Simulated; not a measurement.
# GeSrP2O8, r2SCAN: a self-consistent calculation at fixed positions

Program: an electronic-structure code (development build), plane waves with its own PAW datasets. The cell is disordered. It was generated, and needn't be a real material.

## Input

Lengths are in Å, energies in eV and positions fractional. Keys for the starting density, mixing and convergence are left out.

```yaml
crystal:
  lattice:
    - [6.183749, -0.793532, 0.540659]
    - [-0.092765, 5.253128, 0.14062]
    - [-0.962803, -1.289812, 4.708188]
  atoms:
    - { symbol: Ge, position: [0.588854, 0.635659, 0.317766] }
    - { symbol: Sr, position: [0.942137, 0.550162, 0.769714] }
    - { symbol: P, position: [0.340425, 0.916287, 0.137904] }
    - { symbol: P, position: [0.325817, 0.297039, 0.93381] }
    - { symbol: O, position: [0.486069, 0.163513, 0.548256] }
    - { symbol: O, position: [0.830106, 0.992343, 0.583678] }
    - { symbol: O, position: [0.23162, 0.931105, 0.592288] }
    - { symbol: O, position: [0.684744, 0.235391, 0.291918] }
    - { symbol: O, position: [0.516396, 0.785441, 0.770286] }
    - { symbol: O, position: [0.73883, 0.921518, 0.08357] }
    - { symbol: O, position: [0.336951, 0.458715, 0.560505] }
    - { symbol: O, position: [0.636638, 0.157304, 0.892481] }
kpoints:
  mp_grid: { grid: [3, 4, 4], shift: [0.5, 0.5, 0.0] }
magnetization:
  spin_polarized: false
scf:
  occupations: { method: fermi_dirac, width: 0.011 }
  lower_state_search: "off"
hamiltonian:
  pseudopotentials: { kind: paw }
  xc: r2scan
basis:
  ecutwfc: 500
```

## Result

- Free energy: -13895.0754 eV per cell, -1157.9229 eV per atom (its zero depends on the PAW datasets)
- Energy extrapolated to zero smearing: -13895.0743 eV per cell
- Valence electrons: 82
- k-points at the start of the run: 24
- Spin: not polarised

Electrons near each atom are the smooth valence density's integral over a sphere (radii in Å: Ge 1.40, Sr 1.40, P 1.39, O 0.95). The spheres may overlap, only waves up to 11 Å⁻¹ are summed, and the values aren't ionic charges.

| Atom | Electrons |
|---|---|
| Ge 1 | 12.74 |
| Sr 2 | 7.97 |
| P 3 | 4.18 |
| P 4 | 4.26 |
| O 5 | 5.36 |
| O 6 | 5.37 |
| O 7 | 5.37 |
| O 8 | 5.40 |
| O 9 | 5.37 |
| O 10 | 5.40 |
| O 11 | 5.42 |
| O 12 | 5.36 |

Long-wave Fourier components of the smooth valence density, as the integral over the cell of the density times exp(-iG·r), in electrons:

| h k l | d, Å | Re | Im |
|---|---|---|---|
| 1 0 0 | 6.155 | -23.7 | 12.3 |
| 0 1 0 | 5.045 | 4.61 | 4.21 |
| 0 0 1 | 4.811 | -10.1 | 5.00 |
| 1 -1 0 | 4.260 | 0.38 | 3.57 |
| 1 0 -1 | 4.018 | -4.65 | -4.00 |
| 0 1 -1 | 4.004 | 0.59 | -3.54 |
| 1 1 0 | 3.621 | -0.65 | 3.85 |
| 1 0 1 | 3.597 | 12.4 | 13.6 |
| 1 -1 1 | 3.413 | -4.35 | -7.08 |
| 1 1 -1 | 3.303 | 0.42 | 10.1 |
| 0 1 1 | 3.121 | 4.06 | 3.44 |
| 2 0 0 | 3.077 | -2.19 | -4.15 |
| 1 -1 -1 | 3.004 | -8.49 | 11.9 |
| 2 -1 0 | 2.843 | -13.5 | -5.18 |

This state isn't known to be the ground state.
